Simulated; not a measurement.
# La2Au2Sb2, LDA: a self-consistent calculation at fixed positions

Program: an electronic-structure code (development build), plane waves with its own PAW datasets. The cell is a known structure type with other elements put in, at an estimated volume. It was generated, and needn't be a real material.

## Input

Lengths are in Å, energies in eV and positions fractional. Keys for the starting density, mixing and convergence are left out.

```yaml
crystal:
  lattice:
    - [2.352522, 4.074684, 0.0]
    - [-2.352522, 4.074684, 0.0]
    - [0.0, 0.0, 9.226984]
  atoms:
    - { symbol: La, position: [0.0, 0.0, 0.0] }
    - { symbol: La, position: [0.0, 0.0, 0.5] }
    - { symbol: Au, position: [0.3333, 0.3334, 0.25] }
    - { symbol: Au, position: [0.6666, 0.6667, 0.75] }
    - { symbol: Sb, position: [0.3333, 0.3334, 0.75] }
    - { symbol: Sb, position: [0.6666, 0.6667, 0.25] }
kpoints:
  mp_grid: { grid: [5, 5, 2], shift: [0.0, 0.0, 0.5] }
magnetization:
  spin_polarized: false
scf:
  occupations: { method: gaussian, width: 0.0323 }
  lower_state_search: "off"
hamiltonian:
  pseudopotentials: { kind: paw }
  xc: lda
basis:
  ecutwfc: 420
```

## Result

- Free energy: -50558.6043 eV per cell, -8426.4341 eV per atom (its zero depends on the PAW datasets)
- Energy extrapolated to zero smearing: -50558.6029 eV per cell
- Valence electrons: 90
- k-points at the start of the run: 9
- Spin: not polarised

Electrons near each atom are the smooth valence density's integral over a sphere (radii in Å: La 1.40, Au 1.40, Sb 1.40). The spheres may overlap, only waves up to 11 Å⁻¹ are summed, and the values aren't ionic charges.

| Atom | Electrons |
|---|---|
| La 1 | 8.08 |
| La 2 | 8.08 |
| Au 3 | 17.90 |
| Au 4 | 17.90 |
| Sb 5 | 13.21 |
| Sb 6 | 13.21 |

Long-wave Fourier components of the smooth valence density, as its integral over the cell times exp(-iG·r), in electrons:

| h k l | d, Å | Re | Im |
|---|---|---|---|
| 0 0 2 | 4.614 | -40.4 | 0.00 |
| 0 1 0 | 4.075 | -13.6 | 0.01 |
| 1 0 0 | 4.075 | -13.6 | -0.01 |
| 1 1 0 | 4.075 | -13.6 | 0.00 |
| 0 1 1 | 3.727 | -5.81 | 0.00 |
| 0 1 -1 | 3.727 | 5.81 | 0.00 |
| 1 0 1 | 3.727 | -5.81 | 0.00 |
| 1 0 -1 | 3.727 | 5.81 | 0.00 |
| 1 1 1 | 3.727 | 5.81 | 0.00 |
| 1 1 -1 | 3.727 | -5.81 | 0.00 |
| 0 1 2 | 3.054 | 29.0 | -0.01 |
| 0 1 -2 | 3.054 | 29.0 | -0.01 |
| 1 0 2 | 3.054 | 29.0 | 0.01 |
| 1 0 -2 | 3.054 | 29.0 | 0.01 |

This state isn't known to be the ground state.
